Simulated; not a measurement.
# Sc2N2, a composed functional: a self-consistent calculation at fixed positions

Program: an electronic-structure code (development build), plane waves with its own PAW datasets. The cell is strained, with displaced atoms. It was generated, and needn't be a real material.

## Input

Lengths are in Å, energies in eV and positions fractional. Keys for the starting density, mixing and convergence are left out.

```yaml
crystal:
  lattice:
    - [-2.185436, 0.04063, 2.279906]
    - [2.222612, -0.001939, 2.317082]
    - [-0.042569, 4.383703, 0.038691]
  atoms:
    - { symbol: Sc, position: [0.990841, 0.018698, 0.007181] }
    - { symbol: Sc, position: [0.513388, 0.496842, 0.447688] }
    - { symbol: "N", position: [0.008771, 0.941229, 0.510483] }
    - { symbol: "N", position: [0.488374, 0.52179, 0.015788] }
kpoints:
  mp_grid: { grid: [6, 6, 4], shift: [0.5, 0.5, 0.0] }
magnetization:
  spin_polarized: false
scf:
  occupations: { method: fermi_dirac }
  lower_state_search: "off"
hamiltonian:
  pseudopotentials: { kind: paw }
  xc:
    exchange: { pbe: { weight: 1.0, kappa: 0.451, mu: 0.2165 } }
    correlation: lda
basis:
  ecutwfc: 420
```

## Result

- Free energy: -5086.4461 eV per cell, -1271.6115 eV per atom (its zero depends on the PAW datasets)
- Energy extrapolated to zero smearing: -5086.4459 eV per cell
- Valence electrons: 32
- k-points at the start of the run: 72
- Spin: not polarised

Electrons near each atom are the smooth valence density's integral over a sphere (radii in Å: Sc 1.40, N 1.02). The spheres may overlap, only waves up to 11 Å⁻¹ are summed, and the values aren't ionic charges.

| Atom | Electrons |
|---|---|
| Sc 1 | 10.04 |
| Sc 2 | 10.34 |
| N 3 | 4.98 |
| N 4 | 5.05 |

Long-wave Fourier components of the smooth valence density, as the integral over the cell of the density times exp(-iG·r), in electrons:

| h k l | d, Å | Re | Im |
|---|---|---|---|
| 0 0 1 | 4.383 | 0.37 | -3.18 |
| 0 1 0 | 3.208 | -0.30 | 0.97 |
| 1 0 0 | 3.155 | -0.02 | 0.47 |
| 1 0 1 | 2.592 | 4.82 | 1.89 |
| 0 1 -1 | 2.591 | 4.97 | -3.32 |
| 0 1 1 | 2.586 | 4.78 | 0.81 |
| 1 0 -1 | 2.529 | 4.44 | -2.20 |
| 1 1 0 | 2.298 | 15.1 | 0.07 |
| 1 -1 0 | 2.204 | 14.0 | -0.21 |
| 0 0 2 | 2.191 | 13.2 | 1.52 |
| 1 1 1 | 2.050 | 0.18 | -2.51 |
| 1 1 -1 | 2.021 | 0.47 | 0.83 |
| 1 -1 1 | 1.984 | 0.30 | 0.82 |
| 1 -1 -1 | 1.953 | 0.32 | 3.90 |

This state isn't known to be the ground state.
